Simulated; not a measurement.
# Mo2Te4, a composed functional: a self-consistent calculation at fixed positions

Program: an electronic-structure code (development build), plane waves with its own PAW datasets. The cell is disordered. It was generated, and needn't be a real material.

## Input

Lengths are in Å, energies in eV and positions fractional. Keys for the starting density, mixing and convergence are left out.

```yaml
crystal:
  lattice:
    - [4.41028, 0.023789, 0.813705]
    - [0.121273, 5.923815, 0.055747]
    - [-0.168224, 0.369397, 5.774159]
  atoms:
    - { symbol: Mo, position: [0.230909, 0.226992, 0.092743] }
    - { symbol: Mo, position: [0.10323, 0.722939, 0.194297] }
    - { symbol: Te, position: [0.768045, 0.497902, 0.867538] }
    - { symbol: Te, position: [0.615448, 0.290958, 0.46344] }
    - { symbol: Te, position: [0.771748, 0.99015, 0.847936] }
    - { symbol: Te, position: [0.315485, 0.756121, 0.654868] }
kpoints:
  mp_grid: { grid: [4, 3, 3], shift: [0.0, 0.5, 0.5] }
magnetization:
  spin_polarized: false
scf:
  occupations: { method: fermi_dirac, width: 0.0363 }
hamiltonian:
  pseudopotentials: { kind: paw }
  xc: { exchange: r2scan, correlation: pbe }
basis:
  ecutwfc: 500
```

## Result

- Free energy: -37903.3495 eV per cell, -6317.2249 eV per atom (its zero depends on the PAW datasets)
- Energy extrapolated to zero smearing: -37903.3324 eV per cell
- Valence electrons: 92
- k-points at the start of the run: 19
- Spin: not polarised

Electrons near each atom are the smooth valence density's integral over a sphere (radii in Å: Mo 1.40, Te 1.40). The spheres may overlap, only waves up to 11 Å⁻¹ are summed, and the values aren't ionic charges.

| Atom | Electrons |
|---|---|
| Mo 1 | 12.28 |
| Mo 2 | 12.22 |
| Te 3 | 14.19 |
| Te 4 | 14.07 |
| Te 5 | 14.18 |
| Te 6 | 14.19 |

Long-wave Fourier components of the smooth valence density, as its integral over the cell times exp(-iG·r), in electrons:

| h k l | d, Å | Re | Im |
|---|---|---|---|
| 0 1 0 | 5.909 | -3.24 | 0.98 |
| 0 0 1 | 5.707 | 9.81 | 11.6 |
| 1 0 0 | 4.432 | -1.43 | 4.34 |
| 0 1 1 | 4.255 | -6.97 | 2.66 |
| 0 1 -1 | 3.970 | 10.9 | -2.68 |
| 1 0 1 | 3.789 | -1.64 | -4.66 |
| 1 1 0 | 3.573 | 13.8 | 6.92 |
| 1 -1 0 | 3.518 | -11.5 | -12.0 |
| 1 1 1 | 3.280 | -9.08 | 3.18 |
| 1 0 -1 | 3.269 | 29.8 | 8.92 |
| 1 -1 1 | 3.106 | 3.48 | -1.35 |
| 0 2 0 | 2.954 | -13.0 | 2.06 |
| 1 -1 -1 | 2.894 | 23.3 | 7.57 |
| 0 0 2 | 2.853 | -1.63 | 1.47 |

This state isn't known to be the ground state.
